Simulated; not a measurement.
# YCl6LiCs2, r2SCAN: a self-consistent calculation at fixed positions

Program: an electronic-structure code (development build), plane waves with its own PAW datasets. The cell is strained, with displaced atoms. It was generated, and needn't be a real material.

## Input

Lengths are in Å, energies in eV and positions fractional. Keys for the starting density, mixing and convergence are left out.

```yaml
crystal:
  lattice:
    - [-0.00474, 5.279809, 5.398482]
    - [5.295073, 0.019666, 5.374076]
    - [5.228218, 5.188548, 0.086521]
  atoms:
    - { symbol: "Y", position: [0.995164, 0.000639, 0.00935] }
    - { symbol: Cl, position: [0.772126, 0.247587, 0.230446] }
    - { symbol: Cl, position: [0.238892, 0.733225, 0.27504] }
    - { symbol: Cl, position: [0.260711, 0.728317, 0.735408] }
    - { symbol: Cl, position: [0.759141, 0.250798, 0.745005] }
    - { symbol: Cl, position: [0.253144, 0.260199, 0.737312] }
    - { symbol: Cl, position: [0.747025, 0.734511, 0.25908] }
    - { symbol: Li, position: [0.504011, 0.475739, 0.53879] }
    - { symbol: Cs, position: [0.233128, 0.229823, 0.269947] }
    - { symbol: Cs, position: [0.743753, 0.757278, 0.767071] }
kpoints:
  mp_grid: { grid: [3, 3, 3], shift: [0.0, 0.5, 0.0] }
magnetization:
  spin_polarized: false
scf:
  occupations: { method: fermi_dirac, width: 0.0175 }
  lower_state_search: "off"
hamiltonian:
  pseudopotentials: { kind: paw }
  xc: r2scan
basis:
  ecutwfc: 500
```

## Result

- Free energy: -21962.0789 eV per cell, -2196.2079 eV per atom (its zero depends on the PAW datasets)
- Energy extrapolated to zero smearing: -21962.0789 eV per cell
- Valence electrons: 74
- k-points at the start of the run: 14
- Spin: not polarised

Electrons near each atom are the smooth valence density's integral over a sphere (radii in Å: Y 1.40, Cl 1.28, Li 1.40, Cs 1.40). The spheres may overlap, only waves up to 11 Å⁻¹ are summed, and the values aren't ionic charges.

| Atom | Electrons |
|---|---|
| Y 1 | 8.75 |
| Cl 2 | 6.29 |
| Cl 3 | 6.25 |
| Cl 4 | 6.24 |
| Cl 5 | 6.27 |
| Cl 6 | 6.24 |
| Cl 7 | 6.24 |
| Li 8 | 2.63 |
| Cs 9 | 6.68 |
| Cs 10 | 6.68 |

Long-wave Fourier components of the smooth valence density, as its integral over the cell times exp(-iG·r), in electrons:

| h k l | d, Å | Re | Im |
|---|---|---|---|
| 1 0 0 | 6.139 | 7.60 | 0.24 |
| 1 1 1 | 6.130 | 3.68 | -0.05 |
| 0 1 0 | 6.101 | 4.96 | -0.38 |
| 0 0 1 | 5.998 | 4.30 | 0.20 |
| 1 1 0 | 5.342 | 9.73 | -0.70 |
| 0 1 1 | 5.263 | 9.94 | -1.77 |
| 1 0 1 | 5.223 | 9.62 | 0.49 |
| 2 1 1 | 3.775 | 7.68 | -0.16 |
| 1 2 1 | 3.772 | 7.83 | -1.33 |
| 1 -1 0 | 3.733 | 7.82 | 2.07 |
| 1 0 -1 | 3.727 | 7.61 | 5.31 |
| 0 1 -1 | 3.696 | 7.53 | 1.10 |
| 1 1 2 | 3.682 | 7.55 | -3.05 |
| 2 2 1 | 3.236 | 6.09 | 0.15 |

This state isn't known to be the ground state.
